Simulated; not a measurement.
# H4Ba2Ga4, PBE: a self-consistent calculation at fixed positions

Program: an electronic-structure code (development build), plane waves with its own PAW datasets. The cell is a slab in vacuum. It was generated, and needn't be a real material.

## Input

Lengths are in Å, energies in eV and positions fractional. Keys for the starting density, mixing and convergence are left out.

```yaml
crystal:
  lattice:
    - [4.713545, 0.0, 0.0]
    - [0.00677, -5.058222, 0.0]
    - [0.0, 0.0, 23.52297519]
  atoms:
    - { symbol: H, position: [0.785605, 0.102125, 0.36558751] }
    - { symbol: H, position: [0.250306, 0.04331, 0.52411393] }
    - { symbol: H, position: [0.72174, 0.880444, 0.47122451] }
    - { symbol: H, position: [0.285656, 0.734579, 0.63865115] }
    - { symbol: Ba, position: [0.223994, 0.985176, 0.41466469] }
    - { symbol: Ba, position: [0.76114, 0.89638, 0.57077708] }
    - { symbol: Ga, position: [0.723552, 0.43558, 0.36134885] }
    - { symbol: Ga, position: [0.26341, 0.389642, 0.52845215] }
    - { symbol: Ga, position: [0.776661, 0.500392, 0.46628807] }
    - { symbol: Ga, position: [0.289258, 0.390581, 0.63387682] }
kpoints:
  mp_grid: { grid: [4, 4, 1], shift: [0.0, 0.0, 0.0] }
magnetization:
  spin_polarized: false
scf:
  occupations: { method: methfessel_paxton, width: 0.0309 }
  lower_state_search: "off"
hamiltonian:
  pseudopotentials: { kind: paw }
  xc: pbe
efield:
  axis: 3
  dipole_correction: true
  amplitude: -0.196
basis:
  ecutwfc: 420
```

## Result

- Free energy: -27095.4494 eV per cell, -2709.5449 eV per atom (its zero depends on the PAW datasets)
- Energy extrapolated to zero smearing: -27095.4490 eV per cell
- Valence electrons: 76
- k-points at the start of the run: 10
- Spin: not polarised

Electrons near each atom are the smooth valence density's integral over a sphere (radii in Å: H 0.66, Ba 1.40, Ga 1.40). The spheres may overlap, only waves up to 11 Å⁻¹ are summed, and the values aren't ionic charges.

| Atom | Electrons |
|---|---|
| H 1 | 0.67 |
| H 2 | 0.66 |
| H 3 | 0.64 |
| H 4 | 0.63 |
| Ba 5 | 7.35 |
| Ba 6 | 7.38 |
| Ga 7 | 11.90 |
| Ga 8 | 12.04 |
| Ga 9 | 11.97 |
| Ga 10 | 11.88 |

Long-wave Fourier components of the smooth valence density, as its integral over the cell times exp(-iG·r), in electrons:

| h k l | d, Å | Re | Im |
|---|---|---|---|
| 0 0 1 | 23.523 | -62.7 | -1.42 |
| 0 0 2 | 11.761 | 31.5 | 1.62 |
| 0 0 3 | 7.841 | -1.60 | -0.48 |
| 0 0 4 | 5.881 | -11.4 | -1.01 |
| 0 1 0 | 5.058 | -25.1 | -13.4 |
| 0 1 1 | 4.945 | 20.8 | 10.6 |
| 0 1 -1 | 4.945 | 18.9 | 9.29 |
| 1 0 0 | 4.713 | -2.40 | 0.10 |
| 0 0 5 | 4.705 | 5.63 | 1.67 |
| 0 1 2 | 4.647 | -9.74 | -3.06 |
| 0 1 -2 | 4.647 | -6.31 | -1.41 |
| 1 0 1 | 4.622 | 17.5 | -1.74 |
| 1 0 -1 | 4.622 | -15.4 | 1.75 |
| 1 0 2 | 4.375 | -19.9 | 2.65 |

This state isn't known to be the ground state.
